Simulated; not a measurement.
# F6CrHg, r2SCAN: a self-consistent calculation at fixed positions

Program: an electronic-structure code (development build), plane waves with its own PAW datasets. The cell is strained, with displaced atoms. It was generated, and needn't be a real material.

## Input

Lengths are in Å, energies in eV and positions fractional. Keys for the starting density, mixing and convergence are left out.

```yaml
crystal:
  lattice:
    - [5.071896, 0.097365, 0.055242]
    - [-2.451628, 4.477543, 0.015584]
    - [-0.00499, -2.97122, 4.826814]
  atoms:
    - { symbol: F, position: [0.254262, 0.912244, 0.787073] }
    - { symbol: F, position: [0.849335, 0.050954, 0.733451] }
    - { symbol: F, position: [0.622112, 0.546776, 0.795605] }
    - { symbol: F, position: [0.755395, 0.167629, 0.194777] }
    - { symbol: F, position: [0.105702, 0.814088, 0.192435] }
    - { symbol: F, position: [0.354593, 0.418432, 0.211883] }
    - { symbol: Cr, position: [0.980007, 0.976073, 0.980966] }
    - { symbol: Hg, position: [0.43777, 0.986634, 0.556919] }
kpoints:
  mp_grid: { grid: [4, 5, 4], shift: [0.0, 0.5, 0.5] }
magnetization:
  spin_polarized: true
scf:
  occupations: { method: fermi_dirac }
hamiltonian:
  pseudopotentials: { kind: paw }
  xc: r2scan
basis:
  ecutwfc: 500
```

## Result

- Free energy: -22066.2546 eV per cell, -2758.2818 eV per atom (its zero depends on the PAW datasets)
- Energy extrapolated to zero smearing: -22066.2325 eV per cell
- Valence electrons: 76
- k-points at the start of the run: 40
- Spin: collinear
- Total spin moment of the cell: about 2.0 μB

Electrons near each atom are the smooth valence density's integral over a sphere (radii in Å: F 0.96, Cr 1.40, Hg 1.40). The spheres may overlap, only waves up to 11 Å⁻¹ are summed, and the values aren't ionic charges. The spin moments are the program's own, from other spheres that don't overlap.

| Atom | Electrons | Spin moment, μB |
|---|---|---|
| F 1 | 7.06 | 0.00 |
| F 2 | 6.78 | 0.01 |
| F 3 | 6.74 | 0.00 |
| F 4 | 6.66 | -0.04 |
| F 5 | 6.70 | -0.02 |
| F 6 | 6.68 | -0.01 |
| Cr 7 | 14.47 | 1.71 |
| Hg 8 | 19.24 | -0.03 |

Long-wave Fourier components of the smooth valence density, as its integral over the cell times exp(-iG·r), in electrons:

| h k l | d, Å | Re | Im |
|---|---|---|---|
| 0 0 1 | 4.854 | 4.75 | 7.34 |
| 1 0 0 | 4.328 | -3.23 | -3.90 |
| 0 1 -1 | 4.297 | 2.10 | -10.8 |
| 1 -1 0 | 4.160 | -0.91 | -7.24 |
| 0 1 0 | 3.874 | 30.0 | 3.11 |
| 1 0 -1 | 3.778 | 25.6 | 10.7 |
| 1 -1 1 | 3.751 | 25.7 | 1.95 |
| 1 0 1 | 2.868 | 14.9 | -0.09 |
| 0 1 -2 | 2.811 | 16.1 | 10.5 |
| 1 -1 -1 | 2.780 | 16.0 | -0.63 |
| 1 1 -1 | 2.635 | 4.94 | 9.97 |
| 1 -2 1 | 2.550 | 5.99 | 0.82 |
| 2 -1 0 | 2.534 | -0.24 | 7.31 |
| 0 1 1 | 2.470 | -7.11 | 9.90 |

This state isn't known to be the ground state.
